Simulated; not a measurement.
# ONH3, a composed functional: a self-consistent calculation at fixed positions

Program: an electronic-structure code (development build), plane waves with its own PAW datasets. The system is an isolated atom, molecule or cluster in a periodic box.

## Input

Lengths are in Å, energies in eV and positions fractional. Keys for the starting density, mixing and convergence are left out.

```yaml
crystal:
  lattice:
    - [8.879568, 0.0, 0.0]
    - [0.0, 10.474499, 0.0]
    - [0.0, 0.0, 9.29257]
  atoms:
    - { symbol: O, position: [0.442923277, 0.458152846, 0.42323786] }
    - { symbol: "N", position: [0.557076723, 0.537347092, 0.469270006] }
    - { symbol: H, position: [0.464120681, 0.375480248, 0.465691103] }
    - { symbol: H, position: [0.546741486, 0.534704161, 0.57676214] }
    - { symbol: H, position: [0.523056808, 0.624519752, 0.438217854] }
kpoints:
  mp_grid: { grid: [1, 1, 1], shift: [0, 0, 0] }
magnetization:
  spin_polarized: false
scf:
  occupations: { method: fixed }
hamiltonian:
  pseudopotentials: { kind: paw }
  xc:
    exchange: pbe
    correlation: pbe
    exx: { coeff: 0.339, omega: 0.103 }
basis:
  ecutwfc: 420
```

## Result

- Free energy: -997.0241 eV per cell, -199.4048 eV per atom (its zero depends on the PAW datasets)
- Valence electrons: 14
- k-points at the start of the run: 1
- Spin: not polarised

Electrons near each atom are the smooth valence density's integral over a sphere (radii in Å: O 0.95, N 1.02, H 0.66). The spheres may overlap, only waves up to 11 Å⁻¹ are summed, and the values aren't ionic charges.

| Atom | Electrons |
|---|---|
| O 1 | 6.03 |
| N 2 | 5.61 |
| H 3 | 1.06 |
| H 4 | 1.01 |
| H 5 | 1.00 |

Long-wave Fourier components of the smooth valence density, as its integral over the cell times exp(-iG·r), in electrons:

| h k l | d, Å | Re | Im |
|---|---|---|---|
| 0 1 0 | 10.475 | -12.8 | -0.19 |
| 0 0 1 | 9.293 | -12.4 | -3.92 |
| 1 0 0 | 8.880 | -12.5 | -0.14 |
| 0 1 1 | 6.951 | 10.8 | 3.63 |
| 0 1 -1 | 6.951 | 11.9 | -3.50 |
| 1 1 0 | 6.773 | 10.2 | 0.29 |
| 1 -1 0 | 6.773 | 12.6 | -0.05 |
| 1 0 1 | 6.420 | 10.4 | 3.46 |
| 1 0 -1 | 6.420 | 11.8 | -3.51 |
| 1 1 1 | 5.474 | -7.94 | -2.84 |
| 1 1 -1 | 5.474 | -10.2 | 2.79 |
| 1 -1 1 | 5.474 | -11.0 | -3.43 |
| 1 -1 -1 | 5.474 | -11.3 | 3.62 |
| 0 2 0 | 5.237 | 9.68 | 0.40 |

This state isn't known to be the ground state.
